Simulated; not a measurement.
# Pt3Se3As, RPBE with spin-orbit coupling: a self-consistent calculation at fixed positions

Program: an electronic-structure code (development build), plane waves with its own PAW datasets. The cell is a known structure type with other elements put in, at an estimated volume. It was generated, and needn't be a real material.

## Input

Lengths are in Å, energies in eV and positions fractional. Keys for the starting density, mixing and convergence are left out.

```yaml
crystal:
  lattice:
    - [4.516284, 2.607474, 2.164037]
    - [-4.516284, 2.607474, 2.164037]
    - [0.0, -5.214958, 2.164037]
  atoms:
    - { symbol: Pt, position: [0.2052, 0.2052, 0.5896] }
    - { symbol: Pt, position: [0.5896, 0.2052, 0.2052] }
    - { symbol: Pt, position: [0.2052, 0.5896, 0.2052] }
    - { symbol: Se, position: [0.6532, 0.6532, 0.0376] }
    - { symbol: Se, position: [0.0376, 0.6532, 0.6532] }
    - { symbol: Se, position: [0.6532, 0.0376, 0.6532] }
    - { symbol: As, position: [0.745, 0.745, 0.745] }
kpoints:
  mp_grid: { grid: [4, 4, 4], shift: [0.0, 0.0, 0.0] }
magnetization:
  noncollinear: true
  spin_orbit: true
scf:
  occupations: { method: fermi_dirac, width: 0.0177 }
hamiltonian:
  pseudopotentials: { kind: paw_fr }
  xc: rpbe
basis:
  ecutwfc: 420
```

## Result

- Free energy: -58992.3845 eV per cell, -8427.4835 eV per atom (its zero depends on the PAW datasets)
- Energy extrapolated to zero smearing: -58992.3814 eV per cell
- Valence electrons: 117
- k-points at the start of the run: 13
- Spin: spinor wavefunctions, with every site's spin moment under 0.01 μB

Electrons near each atom are the smooth valence density's integral over a sphere (radii in Å: Pt 1.40, Se 1.40, As 1.40). The spheres may overlap, only waves up to 11 Å⁻¹ are summed, and the values aren't ionic charges.

| Atom | Electrons |
|---|---|
| Pt 1 | 16.55 |
| Pt 2 | 16.55 |
| Pt 3 | 16.55 |
| Se 4 | 15.27 |
| Se 5 | 15.27 |
| Se 6 | 15.27 |
| As 7 | 15.42 |

Long-wave Fourier components of the smooth valence density, as its integral over the cell times exp(-iG·r), in electrons:

| h k l | d, Å | Re | Im |
|---|---|---|---|
| 0 0 1 | 4.996 | -6.98 | 11.1 |
| 0 1 0 | 4.996 | -6.98 | 11.1 |
| 1 0 0 | 4.996 | -6.98 | 11.1 |
| 0 1 -1 | 4.516 | -1.33 | 0.00 |
| 1 0 -1 | 4.516 | -1.33 | 0.00 |
| 1 -1 0 | 4.516 | -1.33 | 0.00 |
| 1 1 -1 | 3.350 | 5.73 | 17.2 |
| 1 -1 1 | 3.350 | 5.73 | 17.2 |
| 1 -1 -1 | 3.350 | 5.73 | -17.2 |
| 0 1 1 | 2.998 | -24.8 | 24.4 |
| 1 0 1 | 2.998 | -24.8 | 24.4 |
| 1 1 0 | 2.998 | -24.8 | 24.4 |
| 0 1 -2 | 2.691 | 0.31 | -3.72 |
| 0 2 -1 | 2.691 | 0.31 | 3.72 |

This state isn't known to be the ground state.
